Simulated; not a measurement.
# Au4Y6, HSE06: a self-consistent calculation at fixed positions

Program: an electronic-structure code (development build), plane waves with its own PAW datasets. The cell matches entry 2018283 of the Crystallography Open Database, at 0.981 times its volume per atom.

## Input

Lengths are in Å, energies in eV and positions fractional. Keys for the starting density, mixing and convergence are left out.

```yaml
crystal:
  lattice:
    - [8.007158, 0.0, 0.0]
    - [0.0, 8.007158, 0.0]
    - [0.0, 0.0, 3.881867]
  atoms:
    - { symbol: Au, position: [0.63399, 0.13399, 0.0] }
    - { symbol: Au, position: [0.86601, 0.63399, 0.0] }
    - { symbol: Au, position: [0.36601, 0.86601, 0.0] }
    - { symbol: Au, position: [0.13399, 0.36601, 0.0] }
    - { symbol: "Y", position: [0.0, 0.0, 0.0] }
    - { symbol: "Y", position: [0.5, 0.5, 0.0] }
    - { symbol: "Y", position: [0.16226, 0.66226, 0.5] }
    - { symbol: "Y", position: [0.33774, 0.16226, 0.5] }
    - { symbol: "Y", position: [0.83774, 0.33774, 0.5] }
    - { symbol: "Y", position: [0.66226, 0.83774, 0.5] }
kpoints:
  mp_grid: { grid: [1, 1, 3], shift: [0, 0, 0] }
magnetization:
  spin_polarized: false
scf:
  occupations: { method: methfessel_paxton, width: 0.0799 }
hamiltonian:
  pseudopotentials: { kind: paw }
  xc: hse06
basis:
  ecutwfc: 420
```

## Result

The hybrid ran on the mesh above. Its free energy and density were then corrected to a 3×3×5 mesh, by adding the change that a PBE run showed between the two meshes.

- Free energy: -75722.7774 eV per cell, -7572.2777 eV per atom (its zero depends on the PAW datasets)
- Valence electrons: 142
- k-points at the start of the run: 2
- Spin: not polarised

Electrons near each atom are the smooth valence density's integral over a sphere (radii in Å: Au 1.40, Y 1.40). The spheres may overlap, only waves up to 11 Å⁻¹ are summed, and the values aren't ionic charges.

| Atom | Electrons |
|---|---|
| Au 1 | 17.98 |
| Au 2 | 17.98 |
| Au 3 | 17.98 |
| Au 4 | 17.98 |
| Y 5 | 8.83 |
| Y 6 | 8.83 |
| Y 7 | 8.80 |
| Y 8 | 8.80 |
| Y 9 | 8.80 |
| Y 10 | 8.80 |

Long-wave Fourier components of the smooth valence density, as its integral over the cell times exp(-iG·r), in electrons:

| h k l | d, Å | Re | Im |
|---|---|---|---|
| 1 1 0 | 5.662 | -21.5 | 0.00 |
| 1 -1 0 | 5.662 | -21.5 | 0.00 |
| 0 2 0 | 4.004 | -5.34 | 0.00 |
| 2 0 0 | 4.004 | -5.34 | 0.00 |
| 0 0 1 | 3.882 | 43.5 | 0.00 |
| 1 2 0 | 3.581 | 20.9 | 0.00 |
| 1 -2 0 | 3.581 | -20.9 | 0.00 |
| 2 1 0 | 3.581 | -20.9 | 0.00 |
| 2 -1 0 | 3.581 | 20.9 | 0.00 |
| 1 1 1 | 3.202 | -4.72 | 0.00 |
| 1 1 -1 | 3.202 | -4.72 | 0.00 |
| 1 -1 1 | 3.202 | -4.72 | 0.00 |
| 1 -1 -1 | 3.202 | -4.72 | 0.00 |
| 2 2 0 | 2.831 | 14.0 | 0.00 |

This state isn't known to be the ground state.
